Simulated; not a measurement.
# Be6Ge2Cl2, a composed functional: a self-consistent calculation at fixed positions

Program: an electronic-structure code (development build), plane waves with its own PAW datasets. The cell is a known structure type with other elements put in, at an estimated volume. It was generated, and needn't be a real material.

## Input

Lengths are in Å, energies in eV and positions fractional. Keys for the starting density, mixing and convergence are left out.

```yaml
crystal:
  lattice:
    - [5.521457, 0.0, 0.0]
    - [0.0, 5.521457, 0.0]
    - [0.0, 0.0, 4.121318]
  atoms:
    - { symbol: Be, position: [0.2041, 0.7041, 0.0655] }
    - { symbol: Be, position: [0.7041, 0.7959, 0.9345] }
    - { symbol: Be, position: [0.7959, 0.2959, 0.0655] }
    - { symbol: Be, position: [0.2959, 0.2041, 0.9345] }
    - { symbol: Ge, position: [0.0, 0.5, 0.548] }
    - { symbol: Ge, position: [0.5, 0.0, 0.452] }
    - { symbol: Be, position: [0.0, 0.0, 0.5] }
    - { symbol: Be, position: [0.5, 0.5, 0.5] }
    - { symbol: Cl, position: [0.0, 0.0, 0.0] }
    - { symbol: Cl, position: [0.5, 0.5, 0.0] }
kpoints:
  mp_grid: { grid: [3, 3, 5], shift: [0.5, 0.5, 0.5] }
magnetization:
  spin_polarized: false
scf:
  occupations: { method: fermi_dirac, width: 0.0848 }
  lower_state_search: "off"
hamiltonian:
  pseudopotentials: { kind: paw }
  xc: { exchange: r2scan, correlation: pbe }
basis:
  ecutwfc: 500
```

## Result

- Free energy: -11321.6300 eV per cell, -1132.1630 eV per atom (its zero depends on the PAW datasets)
- Energy extrapolated to zero smearing: -11321.5753 eV per cell
- Valence electrons: 54
- k-points at the start of the run: 9
- Spin: not polarised

Electrons near each atom are the smooth valence density's integral over a sphere (radii in Å: Be 1.31, Ge 1.40, Cl 1.28). The spheres may overlap, only waves up to 11 Å⁻¹ are summed, and the values aren't ionic charges.

| Atom | Electrons |
|---|---|
| Be 1 | 2.18 |
| Be 2 | 2.18 |
| Be 3 | 2.18 |
| Be 4 | 2.18 |
| Ge 5 | 13.01 |
| Ge 6 | 13.01 |
| Be 7 | 1.98 |
| Be 8 | 1.98 |
| Cl 9 | 6.81 |
| Cl 10 | 6.81 |

Long-wave Fourier components of the smooth valence density, as its integral over the cell times exp(-iG·r), in electrons:

| h k l | d, Å | Re | Im |
|---|---|---|---|
| 0 0 1 | 4.121 | -10.8 | 0.00 |
| 1 1 0 | 3.904 | -11.8 | 0.00 |
| 1 -1 0 | 3.904 | -11.8 | 0.00 |
| 0 1 1 | 3.303 | 0.00 | -5.81 |
| 0 1 -1 | 3.303 | 0.00 | 5.81 |
| 1 0 1 | 3.303 | 0.00 | 5.81 |
| 1 0 -1 | 3.303 | 0.00 | -5.81 |
| 1 1 1 | 2.834 | 23.2 | -0.66 |
| 1 1 -1 | 2.834 | 23.2 | 0.66 |
| 1 -1 1 | 2.834 | 23.2 | 0.66 |
| 1 -1 -1 | 2.834 | 23.2 | -0.66 |
| 0 2 0 | 2.761 | 23.9 | 0.00 |
| 2 0 0 | 2.761 | 23.9 | 0.00 |
| 1 2 0 | 2.469 | -0.49 | 0.00 |

This state isn't known to be the ground state.
